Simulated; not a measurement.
# F2Se2Ni3, LDA with spin-orbit coupling: a self-consistent calculation at fixed positions

Program: an electronic-structure code (development build), plane waves with its own PAW datasets. The cell is a known structure type with other elements put in, at an estimated volume. It was generated, and needn't be a real material.

## Input

Lengths are in Å, energies in eV and positions fractional. Keys for the starting density, mixing and convergence are left out.

```yaml
crystal:
  lattice:
    - [5.1631689, 0.0, 0.0]
    - [2.52833802, 4.50175945, 0.0]
    - [2.52833802, 1.47980598, 4.25158845]
  atoms:
    - { symbol: F, position: [0.5, 0.5, 0.5] }
    - { symbol: Se, position: [0.215, 0.215, 0.215] }
    - { symbol: Se, position: [0.785, 0.785, 0.785] }
    - { symbol: F, position: [0.0, 0.0, 0.0] }
    - { symbol: Ni, position: [0.0, 0.5, 0.5], spin: 2, spin_axis: [0.48969, 0.28661, 0.82345] }
    - { symbol: Ni, position: [0.5, 0.0, 0.5], spin: 2, spin_axis: [0.48969, 0.28661, 0.82345] }
    - { symbol: Ni, position: [0.5, 0.5, 0.0], spin: 2, spin_axis: [0.48969, 0.28661, 0.82345] }
kpoints:
  mp_grid: { grid: [4, 4, 4], shift: [0.0, 0.0, 0.0] }
magnetization:
  noncollinear: true
  spin_orbit: true
scf:
  occupations: { method: fermi_dirac }
hamiltonian:
  pseudopotentials: { kind: paw_fr }
  xc: lda
basis:
  ecutwfc: 420
```

## Result

- Free energy: -29670.3602 eV per cell, -4238.6229 eV per atom (its zero depends on the PAW datasets)
- Energy extrapolated to zero smearing: -29670.2048 eV per cell
- Valence electrons: 100
- k-points at the start of the run: 24
- Spin: spinor wavefunctions, with every site's spin moment under 0.01 μB

Electrons near each atom are the smooth valence density's integral over a sphere (radii in Å: F 0.96, Se 1.40, Ni 1.38). The spheres may overlap, only waves up to 11 Å⁻¹ are summed, and the values aren't ionic charges.

| Atom | Electrons |
|---|---|
| F 1 | 6.54 |
| Se 2 | 15.55 |
| Se 3 | 15.55 |
| F 4 | 6.55 |
| Ni 5 | 17.95 |
| Ni 6 | 17.95 |
| Ni 7 | 17.95 |

Long-wave Fourier components of the smooth valence density, as its integral over the cell times exp(-iG·r), in electrons:

| h k l | d, Å | Re | Im |
|---|---|---|---|
| 0 0 1 | 4.252 | -9.80 | 0.00 |
| 1 0 0 | 4.252 | -9.80 | 0.00 |
| 0 1 0 | 4.252 | -9.80 | 0.00 |
| 1 1 1 | 4.194 | 30.4 | 0.00 |
| 1 1 0 | 3.669 | -24.8 | 0.00 |
| 1 0 1 | 3.669 | -24.8 | 0.00 |
| 0 1 1 | 3.669 | -24.8 | 0.00 |
| 1 0 -1 | 2.608 | 17.1 | 0.00 |
| 0 1 -1 | 2.608 | 17.1 | 0.00 |
| 1 -1 0 | 2.608 | 17.1 | 0.00 |
| 1 1 2 | 2.581 | 9.99 | 0.00 |
| 2 1 1 | 2.581 | 9.99 | 0.00 |
| 1 2 1 | 2.581 | 9.99 | 0.00 |
| 1 1 -1 | 2.223 | 37.9 | 0.00 |

This state isn't known to be the ground state.
